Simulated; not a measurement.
# O6Ba2MoOs, r2SCAN: a self-consistent calculation at fixed positions

Program: an electronic-structure code (development build), plane waves with its own PAW datasets. The cell is a slab in vacuum. It was generated, and needn't be a real material.

## Input

Lengths are in Å, energies in eV and positions fractional. Keys for the starting density, mixing and convergence are left out.

```yaml
crystal:
  lattice:
    - [5.426589, 0.0, 0.0]
    - [-2.793307, -4.981793, 0.0]
    - [0.0, 0.0, 20.56125518]
  atoms:
    - { symbol: O, position: [0.145241, 0.334968, 0.457623] }
    - { symbol: O, position: [0.978377, 0.52201, 0.57761643] }
    - { symbol: O, position: [0.433982, 0.971707, 0.58660111] }
    - { symbol: O, position: [0.60005, 0.841901, 0.46893064] }
    - { symbol: O, position: [0.131151, 0.800434, 0.47193589] }
    - { symbol: O, position: [0.436246, 0.48536, 0.5697218] }
    - { symbol: Ba, position: [0.676628, 0.362773, 0.48116775] }
    - { symbol: Ba, position: [0.883534, 0.953314, 0.585756] }
    - { symbol: Mo, position: [0.286999, 0.666284, 0.52028123] }
    - { symbol: Os, position: [0.001586, 0.020402, 0.41339889] }
kpoints:
  mp_grid: { grid: [4, 4, 1], shift: [0.0, 0.0, 0.0] }
magnetization:
  spin_polarized: false
scf:
  occupations: { method: fermi_dirac }
  lower_state_search: "off"
hamiltonian:
  pseudopotentials: { kind: paw }
  xc: r2scan
efield:
  axis: 3
  dipole_correction: true
basis:
  ecutwfc: 500
```

## Result

- Free energy: -31703.8439 eV per cell, -3170.3844 eV per atom (its zero depends on the PAW datasets)
- Energy extrapolated to zero smearing: -31703.8127 eV per cell
- Valence electrons: 86
- k-points at the start of the run: 10
- Spin: not polarised

Electrons near each atom are the smooth valence density's integral over a sphere (radii in Å: O 0.95, Ba 1.40, Mo 1.40, Os 1.40). The spheres may overlap, only waves up to 11 Å⁻¹ are summed, and the values aren't ionic charges.

| Atom | Electrons |
|---|---|
| O 1 | 5.81 |
| O 2 | 5.72 |
| O 3 | 5.62 |
| O 4 | 5.77 |
| O 5 | 5.92 |
| O 6 | 5.72 |
| Ba 7 | 7.52 |
| Ba 8 | 7.40 |
| Mo 9 | 14.31 |
| Os 10 | 14.89 |

Long-wave Fourier components of the smooth valence density, as its integral over the cell times exp(-iG·r), in electrons:

| h k l | d, Å | Re | Im |
|---|---|---|---|
| 0 0 1 | 20.561 | -78.5 | 2.11 |
| 0 0 2 | 10.281 | 58.5 | -3.27 |
| 0 0 3 | 6.854 | -32.8 | 2.75 |
| 0 0 4 | 5.140 | 8.92 | -0.38 |
| 0 1 0 | 4.982 | 5.56 | 10.9 |
| 0 1 1 | 4.842 | -6.78 | -16.6 |
| 0 1 -1 | 4.842 | 0.26 | -4.64 |
| 1 -1 0 | 4.798 | 2.02 | 10.3 |
| 1 0 0 | 4.733 | 9.58 | -9.43 |
| 1 -1 1 | 4.672 | -0.16 | -17.0 |
| 1 -1 -1 | 4.672 | -0.62 | -2.12 |
| 1 0 1 | 4.613 | -7.28 | 2.30 |
| 1 0 -1 | 4.613 | -7.89 | 16.3 |
| 0 1 2 | 4.483 | 3.51 | 20.1 |

This state isn't known to be the ground state.
